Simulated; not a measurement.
# S2CrCu, r2SCAN: a self-consistent calculation at fixed positions

Program: an electronic-structure code (development build), plane waves with its own PAW datasets. The cell is a crystal's, with a point defect. It was generated, and needn't be a real material.

## Input

Lengths are in Å, energies in eV and positions fractional. Keys for the starting density, mixing and convergence are left out.

```yaml
crystal:
  lattice:
    - [1.733499, 3.029863, -0.009103]
    - [-1.754689, 3.042097, -0.033075]
    - [0.049898, -2.067499, 6.315997]
  atoms:
    - { symbol: S, position: [0.151214, 0.174481, 0.45534] }
    - { symbol: Cr, position: [0.000523, 0.002222, 0.010244] }
    - { symbol: Cu, position: [0.283114, 0.252151, 0.797731] }
    - { symbol: S, position: [0.739251, 0.742604, 0.229069] }
kpoints:
  mp_grid: { grid: [6, 6, 3], shift: [0.0, 0.0, 0.0] }
magnetization:
  spin_polarized: false
scf:
  occupations: { method: fermi_dirac }
  lower_state_search: "off"
hamiltonian:
  pseudopotentials: { kind: paw }
  xc: r2scan
basis:
  ecutwfc: 500
```

## Result

- Free energy: -11821.7239 eV per cell, -2955.4310 eV per atom (its zero depends on the PAW datasets)
- Energy extrapolated to zero smearing: -11821.6322 eV per cell
- Valence electrons: 45
- k-points at the start of the run: 56
- Spin: not polarised

Electrons near each atom are the smooth valence density's integral over a sphere (radii in Å: S 1.32, Cr 1.40, Cu 1.40). The spheres may overlap, only waves up to 11 Å⁻¹ are summed, and the values aren't ionic charges.

| Atom | Electrons |
|---|---|
| S 1 | 5.31 |
| Cr 2 | 13.35 |
| Cu 3 | 18.71 |
| S 4 | 5.39 |

Long-wave Fourier components of the smooth valence density, as the integral over the cell of the density times exp(-iG·r), in electrons:

| h k l | d, Å | Re | Im |
|---|---|---|---|
| 0 0 1 | 6.301 | 13.7 | 9.91 |
| 0 0 2 | 3.151 | -2.89 | 7.84 |
| 1 1 -1 | 3.004 | 9.84 | 14.2 |
| 0 1 0 | 2.986 | 10.1 | -14.4 |
| 1 0 0 | 2.980 | 7.53 | -13.7 |
| 0 1 -1 | 2.904 | -7.48 | -1.02 |
| 1 1 0 | 2.879 | -8.26 | 0.62 |
| 1 0 -1 | 2.869 | -8.28 | 1.62 |
| 1 1 -2 | 2.570 | 21.0 | 4.68 |
| 1 0 1 | 2.548 | 20.2 | -5.59 |
| 0 1 1 | 2.531 | 21.4 | -3.15 |
| 0 1 -2 | 2.388 | 0.15 | 8.57 |
| 1 0 -2 | 2.352 | 2.55 | 9.84 |
| 1 1 1 | 2.351 | 1.21 | -8.85 |

This state isn't known to be the ground state. Spin polarisation was switched off, and a magnetic state may lie much lower.
